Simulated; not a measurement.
# N2Mg4F2, r2SCAN: a self-consistent calculation at fixed positions

Program: an electronic-structure code (development build), plane waves with its own PAW datasets. The cell is strained, with displaced atoms. It was generated, and needn't be a real material.

## Input

Lengths are in Å, energies in eV and positions fractional. Keys for the starting density, mixing and convergence are left out.

```yaml
crystal:
  lattice:
    - [0.070533, 4.116784, 0.023109]
    - [4.195718, 0.070533, 0.179534]
    - [1.91778, 2.06594, -5.004416]
  atoms:
    - { symbol: "N", position: [0.49984, 0.500067, 0.994494] }
    - { symbol: "N", position: [0.247034, 0.752548, 0.499307] }
    - { symbol: Mg, position: [0.150187, 0.161528, 0.678917] }
    - { symbol: Mg, position: [0.908823, 0.415008, 0.181206] }
    - { symbol: Mg, position: [0.590755, 0.103218, 0.822584] }
    - { symbol: Mg, position: [0.838431, 0.838108, 0.319225] }
    - { symbol: F, position: [0.002922, 0.998421, 0.995526] }
    - { symbol: F, position: [0.748219, 0.252246, 0.496841] }
kpoints:
  mp_grid: { grid: [5, 5, 4], shift: [0.5, 0.0, 0.5] }
magnetization:
  spin_polarized: false
scf:
  occupations: { method: fermi_dirac, width: 0.0207 }
  lower_state_search: "off"
hamiltonian:
  pseudopotentials: { kind: paw }
  xc: r2scan
basis:
  ecutwfc: 500
```

## Result

- Free energy: -10089.4816 eV per cell, -1261.1852 eV per atom (its zero depends on the PAW datasets)
- Energy extrapolated to zero smearing: -10089.4816 eV per cell
- Valence electrons: 64
- k-points at the start of the run: 50
- Spin: not polarised

Electrons near each atom are the smooth valence density's integral over a sphere (radii in Å: N 1.02, Mg 1.40, F 0.96). The spheres may overlap, only waves up to 11 Å⁻¹ are summed, and the values aren't ionic charges.

| Atom | Electrons |
|---|---|
| N 1 | 4.70 |
| N 2 | 4.69 |
| Mg 3 | 10.49 |
| Mg 4 | 10.50 |
| Mg 5 | 10.32 |
| Mg 6 | 10.31 |
| F 7 | 6.99 |
| F 8 | 6.99 |

Long-wave Fourier components of the smooth valence density, as its integral over the cell times exp(-iG·r), in electrons:

| h k l | d, Å | Re | Im |
|---|---|---|---|
| 0 0 1 | 5.092 | 0.05 | 0.06 |
| 0 1 0 | 3.989 | 9.41 | -10.3 |
| 1 0 0 | 3.827 | 10.3 | 10.3 |
| 1 0 1 | 3.804 | 9.59 | -9.58 |
| 0 1 1 | 3.759 | 10.5 | 9.64 |
| 1 1 1 | 2.983 | 0.03 | 1.71 |
| 1 -1 0 | 2.886 | 0.01 | -0.77 |
| 0 1 -1 | 2.752 | -12.1 | -11.4 |
| 1 1 0 | 2.652 | 5.67 | 0.04 |
| 1 0 -1 | 2.630 | -11.4 | 10.7 |
| 1 0 2 | 2.607 | -11.6 | -11.8 |
| 1 -1 1 | 2.569 | 4.50 | -0.05 |
| 0 0 2 | 2.546 | -0.88 | 0.82 |
| 0 1 2 | 2.533 | -9.71 | 10.9 |

This state isn't known to be the ground state.
